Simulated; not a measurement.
# UO2, PBE +U: a self-consistent calculation at fixed positions

Program: an electronic-structure code (development build), plane waves with its own PAW datasets. The cell is a known structure type with other elements put in, at an estimated volume. It was generated, and needn't be a real material.

## Input

Lengths are in Å, energies in eV and positions fractional. Keys for the starting density, mixing and convergence are left out.

```yaml
crystal:
  lattice:
    - [0.0, 2.7778821, 2.7778821]
    - [2.7778821, 0.0, 2.7778821]
    - [2.7778821, 2.7778821, 0.0]
  symmetry: { detect: false, time_reversal: true }
  atoms:
    - { symbol: U, position: [0.0, 0.0, 0.0], spin: 2.0 }
    - { symbol: O, position: [0.25, 0.25, 0.25] }
    - { symbol: O, position: [0.75, 0.75, 0.75] }
kpoints:
  mp_grid: { grid: [6, 6, 6], shift: [0.0, 0.0, 0.0] }
magnetization:
  spin_polarized: true
scf:
  occupations: { method: fermi_dirac, width: 0.0241 }
hamiltonian:
  pseudopotentials: { kind: paw }
  xc: pbe
  hubbard:
    projectors: all-electron-ortho-atomic
    sites: [{ species: U, l: f, u_eff: 5.41 }]
basis:
  ecutwfc: 420
```

## Result

- Free energy: -15228.1247 eV per cell, -5076.0416 eV per atom (its zero depends on the PAW datasets)
- Energy extrapolated to zero smearing: -15228.1247 eV per cell
- Valence electrons: 26
- k-points at the start of the run: 112
- Spin: collinear
- Total spin moment of the cell: about 2.0 μB

Electrons near each atom are the smooth valence density's integral over a sphere (radii in Å: U 1.40, O 0.95). The spheres may overlap, only waves up to 11 Å⁻¹ are summed, and the values aren't ionic charges. The spin moments are the program's own, from other spheres that don't overlap.

| Atom | Electrons | Spin moment, μB |
|---|---|---|
| U 1 | 10.76 | 1.76 |
| O 2 | 5.73 | -0.01 |
| O 3 | 5.73 | -0.01 |

Eigenvalues of the Hubbard occupation matrices (spin up; spin down):

- U 1 5f: 0.03 0.04 0.04 0.04 0.10 1.00 1.00; 0.02 0.02 0.03 0.03 0.03 0.04 0.09

Long-wave Fourier components of the smooth valence density, as the integral over the cell of the density times exp(-iG·r), in electrons:

| h k l | d, Å | Re | Im |
|---|---|---|---|
| 0 0 1 | 3.208 | 6.07 | 0.00 |
| 0 1 0 | 3.208 | 6.07 | 0.00 |
| 1 0 0 | 3.208 | 6.08 | 0.00 |
| 1 1 1 | 3.208 | 6.08 | 0.00 |
| 0 1 1 | 2.778 | -3.91 | 0.00 |
| 1 0 1 | 2.778 | -3.91 | 0.00 |
| 1 1 0 | 2.778 | -3.91 | 0.00 |
| 1 2 1 | 1.964 | 7.82 | 0.00 |
| 2 1 1 | 1.964 | 7.95 | 0.00 |
| 0 1 -1 | 1.964 | 7.88 | 0.00 |
| 1 0 -1 | 1.964 | 7.82 | 0.00 |
| 1 1 2 | 1.964 | 7.82 | 0.00 |
| 1 -1 0 | 1.964 | 7.82 | 0.00 |
| 0 1 2 | 1.675 | 0.85 | 0.00 |

This state isn't known to be the ground state. An open f shell has many self-consistent states, and a run often ends in a higher one.
